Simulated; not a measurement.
# CB2HfNi2, a composed functional +U: a self-consistent calculation at fixed positions

Program: an electronic-structure code (development build), plane waves with its own PAW datasets. The cell is a known structure type with other elements put in, then strained and with its atoms displaced. It was generated, and needn't be a real material.

## Input

Lengths are in Å, energies in eV and positions fractional. Keys for the starting density, mixing and convergence are left out.

```yaml
crystal:
  lattice:
    - [0.020385, 3.38293, 0.013431]
    - [3.384407, 0.020385, -0.003142]
    - [1.707024, 1.681879, -5.040791]
  atoms:
    - { symbol: C, position: [0.023614, 0.045912, 0.984868] }
    - { symbol: B, position: [0.124292, 0.180084, 0.717919] }
    - { symbol: B, position: [0.891734, 0.829409, 0.27478] }
    - { symbol: Hf, position: [0.500464, 0.49609, 0.007511] }
    - { symbol: Ni, position: [0.73245, 0.2328, 0.534233] }
    - { symbol: Ni, position: [0.210739, 0.752292, 0.529515] }
kpoints:
  mp_grid: { grid: [6, 6, 4], shift: [0.0, 0.0, 0.0] }
magnetization:
  spin_polarized: false
scf:
  occupations: { method: tetrahedron }
  lower_state_search: "off"
hamiltonian:
  pseudopotentials: { kind: paw }
  xc:
    exchange: { pbe: { weight: 1.0, kappa: 0.762, mu: 0.1627 } }
    correlation: lyp
  hubbard:
    projectors: all-electron-ortho-atomic
    sites: [{ species: Hf, l: d, u_eff: 7.12 }]
basis:
  ecutwfc: 420
```

## Result

- Free energy: -27810.8919 eV per cell, -4635.1487 eV per atom (its zero depends on the PAW datasets)
- Valence electrons: 72
- k-points at the start of the run: 76
- Spin: not polarised

Electrons near each atom are the smooth valence density's integral over a sphere (radii in Å: C 1.06, B 1.15, Hf 1.40, Ni 1.38). The spheres may overlap, only waves up to 11 Å⁻¹ are summed, and the values aren't ionic charges.

| Atom | Electrons |
|---|---|
| C 1 | 4.65 |
| B 2 | 4.25 |
| B 3 | 3.50 |
| Hf 4 | 23.88 |
| Ni 5 | 18.59 |
| Ni 6 | 18.61 |

Eigenvalues of the Hubbard occupation matrices (for one spin):

- Hf 4 5d: 0.16 0.23 0.24 0.26 0.37

Long-wave Fourier components of the smooth valence density, as its integral over the cell times exp(-iG·r), in electrons:

| h k l | d, Å | Re | Im |
|---|---|---|---|
| 0 0 1 | 5.046 | -7.32 | 5.73 |
| 1 0 0 | 3.215 | -11.2 | -0.13 |
| 0 1 1 | 3.211 | -14.2 | 0.09 |
| 0 1 0 | 3.207 | -12.4 | -1.20 |
| 1 0 1 | 3.200 | -16.1 | 0.79 |
| 0 0 2 | 2.523 | 37.9 | -10.8 |
| 1 1 1 | 2.407 | -5.63 | -1.75 |
| 1 0 -1 | 2.395 | -15.3 | -1.51 |
| 0 1 2 | 2.388 | -13.3 | 0.55 |
| 0 1 -1 | 2.384 | -16.2 | -2.15 |
| 1 -1 0 | 2.378 | -5.35 | -3.27 |
| 1 0 2 | 2.376 | -11.9 | 0.97 |
| 1 1 0 | 2.176 | 36.2 | 4.55 |
| 1 1 2 | 2.169 | 36.6 | -5.18 |

This state isn't known to be the ground state.
